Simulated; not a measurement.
# Te6Ta3, PBE: a self-consistent calculation at fixed positions

Program: an electronic-structure code (development build), plane waves with its own PAW datasets. The cell is disordered. It was generated, and needn't be a real material.

## Input

Lengths are in Å, energies in eV and positions fractional. Keys for the starting density, mixing and convergence are left out.

```yaml
crystal:
  lattice:
    - [6.179595, 0.324651, 0.490819]
    - [-1.318835, 6.545807, -0.633104]
    - [0.349375, -0.159033, 6.119928]
  atoms:
    - { symbol: Te, position: [0.833902, 0.915712, 0.82272] }
    - { symbol: Te, position: [0.276645, 0.959778, 0.944481] }
    - { symbol: Ta, position: [0.119362, 0.410008, 0.953484] }
    - { symbol: Ta, position: [0.913388, 0.109242, 0.333183] }
    - { symbol: Te, position: [0.891456, 0.661865, 0.360805] }
    - { symbol: Te, position: [0.443063, 0.864542, 0.332148] }
    - { symbol: Ta, position: [0.587585, 0.342773, 0.106822] }
    - { symbol: Te, position: [0.23896, 0.483195, 0.470259] }
    - { symbol: Te, position: [0.501293, 0.232352, 0.627428] }
kpoints:
  mp_grid: { grid: [3, 3, 3], shift: [0.0, 0.0, 0.5] }
magnetization:
  spin_polarized: false
scf:
  occupations: { method: fermi_dirac }
  lower_state_search: "off"
hamiltonian:
  pseudopotentials: { kind: paw }
  xc: pbe
basis:
  ecutwfc: 420
```

## Result

- Free energy: -71669.1348 eV per cell, -7963.2372 eV per atom (its zero depends on the PAW datasets)
- Energy extrapolated to zero smearing: -71668.9942 eV per cell
- Valence electrons: 135
- k-points at the start of the run: 14
- Spin: not polarised

Electrons near each atom are the smooth valence density's integral over a sphere (radii in Å: Te 1.40, Ta 1.40). The spheres may overlap, only waves up to 11 Å⁻¹ are summed, and the values aren't ionic charges.

| Atom | Electrons |
|---|---|
| Te 1 | 14.00 |
| Te 2 | 14.07 |
| Ta 3 | 10.77 |
| Ta 4 | 10.80 |
| Te 5 | 14.12 |
| Te 6 | 14.10 |
| Ta 7 | 10.80 |
| Te 8 | 14.18 |
| Te 9 | 14.16 |

Long-wave Fourier components of the smooth valence density, as the integral over the cell of the density times exp(-iG·r), in electrons:

| h k l | d, Å | Re | Im |
|---|---|---|---|
| 0 1 0 | 6.587 | 8.34 | -4.43 |
| 1 0 0 | 6.093 | -2.44 | -7.40 |
| 0 0 1 | 6.038 | -6.26 | -11.0 |
| 1 -1 0 | 4.814 | -3.60 | -3.03 |
| 0 1 -1 | 4.724 | 2.52 | -13.5 |
| 1 0 1 | 4.564 | 7.95 | -3.70 |
| 0 1 1 | 4.220 | 20.8 | 5.55 |
| 1 1 0 | 4.196 | -9.54 | 20.3 |
| 1 -1 1 | 4.132 | 5.63 | 2.03 |
| 1 0 -1 | 4.059 | 1.16 | -0.58 |
| 1 -1 -1 | 3.480 | -2.47 | -17.9 |
| 1 1 1 | 3.459 | -10.5 | -17.7 |
| 1 1 -1 | 3.432 | 22.6 | -13.4 |
| 0 2 0 | 3.293 | 9.48 | 20.7 |

This state isn't known to be the ground state.
